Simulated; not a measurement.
# MnO, a composed functional: a self-consistent calculation at fixed positions

Program: an electronic-structure code (development build), plane waves with its own PAW datasets. The cell is a known structure type with other elements put in, at an estimated volume. It was generated, and needn't be a real material.

## Input

Lengths are in Å, energies in eV and positions fractional. Keys for the starting density, mixing and convergence are left out.

```yaml
crystal:
  lattice:
    - [0.0, 2.083105, 2.083105]
    - [2.083105, 0.0, 2.083105]
    - [2.083105, 2.083105, 0.0]
  atoms:
    - { symbol: Mn, position: [0.0, 0.0, 0.0], spin: 4.5 }
    - { symbol: O, position: [0.5, 0.5, 0.5] }
kpoints:
  mp_grid: { grid: [5, 5, 5], shift: [0, 0, 0] }
magnetization:
  spin_polarized: true
scf:
  occupations: { method: methfessel_paxton, width: 0.2123 }
hamiltonian:
  pseudopotentials: { kind: paw }
  xc:
    exchange: pbe
    correlation: pbe
    exx: { coeff: 0.125, omega: 0.315 }
basis:
  ecutwfc: 420
```

## Result

The hybrid ran on the mesh above. Its free energy and density were then corrected to a 7×7×7 mesh, by adding the change that a PBE run showed between the two meshes.

- Free energy: -4465.6177 eV per cell, -2232.8089 eV per atom (its zero depends on the PAW datasets)
- Valence electrons: 21
- k-points at the start of the run: 10
- Spin: collinear
- Total spin moment of the cell: about 4.9 μB

Electrons near each atom are the smooth valence density's integral over a sphere (radii in Å: Mn 1.40, O 0.95). The spheres may overlap, only waves up to 11 Å⁻¹ are summed, and the values aren't ionic charges. The spin moments are the program's own, from other spheres that don't overlap.

| Atom | Electrons | Spin moment, μB |
|---|---|---|
| Mn 1 | 14.82 | 4.04 |
| O 2 | 5.84 | 0.30 |

Long-wave Fourier components of the smooth valence density, as its integral over the cell times exp(-iG·r), in electrons:

| h k l | d, Å | Re | Im |
|---|---|---|---|
| 0 0 1 | 2.405 | 5.17 | 0.00 |
| 0 1 0 | 2.405 | 5.17 | 0.00 |
| 1 0 0 | 2.405 | 5.17 | 0.00 |
| 1 1 1 | 2.405 | 5.17 | 0.00 |
| 0 1 1 | 2.083 | 11.2 | 0.00 |
| 1 0 1 | 2.083 | 11.2 | 0.00 |
| 1 1 0 | 2.083 | 11.2 | 0.00 |
| 0 1 -1 | 1.473 | 6.88 | 0.00 |
| 1 0 -1 | 1.473 | 6.88 | 0.00 |
| 1 1 2 | 1.473 | 6.88 | 0.00 |
| 1 -1 0 | 1.473 | 6.88 | 0.00 |
| 1 2 1 | 1.473 | 6.88 | 0.00 |
| 2 1 1 | 1.473 | 6.88 | 0.00 |
| 0 1 2 | 1.256 | 2.72 | 0.00 |

This state isn't known to be the ground state.
